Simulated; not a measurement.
# SnVFe2, r2SCAN with spin-orbit coupling: a self-consistent calculation at fixed positions

Program: an electronic-structure code (development build), plane waves with its own PAW datasets. The cell matches entry 1523356 of the Crystallography Open Database, at 1.029 times its volume per atom.

## Input

Lengths are in Å, energies in eV and positions fractional. Keys for the starting density, mixing and convergence are left out.

```yaml
crystal:
  lattice:
    - [0.0, 3.008189, 3.008189]
    - [3.008189, 0.0, 3.008189]
    - [3.008189, 3.008189, 0.0]
  atoms:
    - { symbol: Sn, position: [0.0, 0.0, 0.0] }
    - { symbol: V, position: [0.5, 0.5, 0.5] }
    - { symbol: Fe, position: [0.25, 0.25, 0.25] }
    - { symbol: Fe, position: [0.75, 0.75, 0.75] }
kpoints:
  mp_grid: { grid: [5, 5, 5], shift: [0.0, 0.0, 0.0] }
magnetization:
  noncollinear: true
  spin_orbit: true
scf:
  occupations: { method: fermi_dirac }
hamiltonian:
  pseudopotentials: { kind: paw_fr }
  xc: r2scan
basis:
  ecutwfc: 500
```

## Result

- Free energy: -17912.8415 eV per cell, -4478.2104 eV per atom (its zero depends on the PAW datasets)
- Energy extrapolated to zero smearing: -17912.7357 eV per cell
- Valence electrons: 59
- k-points at the start of the run: 10
- Spin: spinor wavefunctions, with every site's spin moment under 0.01 μB

Electrons near each atom are the smooth valence density's integral over a sphere (radii in Å: Sn 1.40, V 1.40, Fe 1.40). The spheres may overlap, only waves up to 11 Å⁻¹ are summed, and the values aren't ionic charges.

| Atom | Electrons |
|---|---|
| Sn 1 | 12.69 |
| V 2 | 12.29 |
| Fe 3 | 15.99 |
| Fe 4 | 15.99 |

Long-wave Fourier components of the smooth valence density, as the integral over the cell of the density times exp(-iG·r), in electrons:

| h k l | d, Å | Re | Im |
|---|---|---|---|
| 0 1 1 | 3.008 | -6.54 | 0.00 |
| 1 0 1 | 3.008 | -6.54 | 0.00 |
| 1 1 0 | 3.008 | -6.54 | 0.00 |
| 0 1 -1 | 2.127 | 29.5 | 0.00 |
| 1 0 -1 | 2.127 | 29.5 | 0.00 |
| 1 1 2 | 2.127 | 29.5 | 0.00 |
| 1 -1 0 | 2.127 | 29.5 | 0.00 |
| 1 2 1 | 2.127 | 29.5 | 0.00 |
| 2 1 1 | 2.127 | 29.5 | 0.00 |
| 0 1 2 | 1.814 | -0.42 | 0.00 |
| 0 2 1 | 1.814 | -0.42 | 0.00 |
| 1 0 2 | 1.814 | -0.42 | 0.00 |
| 1 1 -1 | 1.814 | -0.42 | 0.00 |
| 1 2 0 | 1.814 | -0.42 | 0.00 |

This state isn't known to be the ground state.
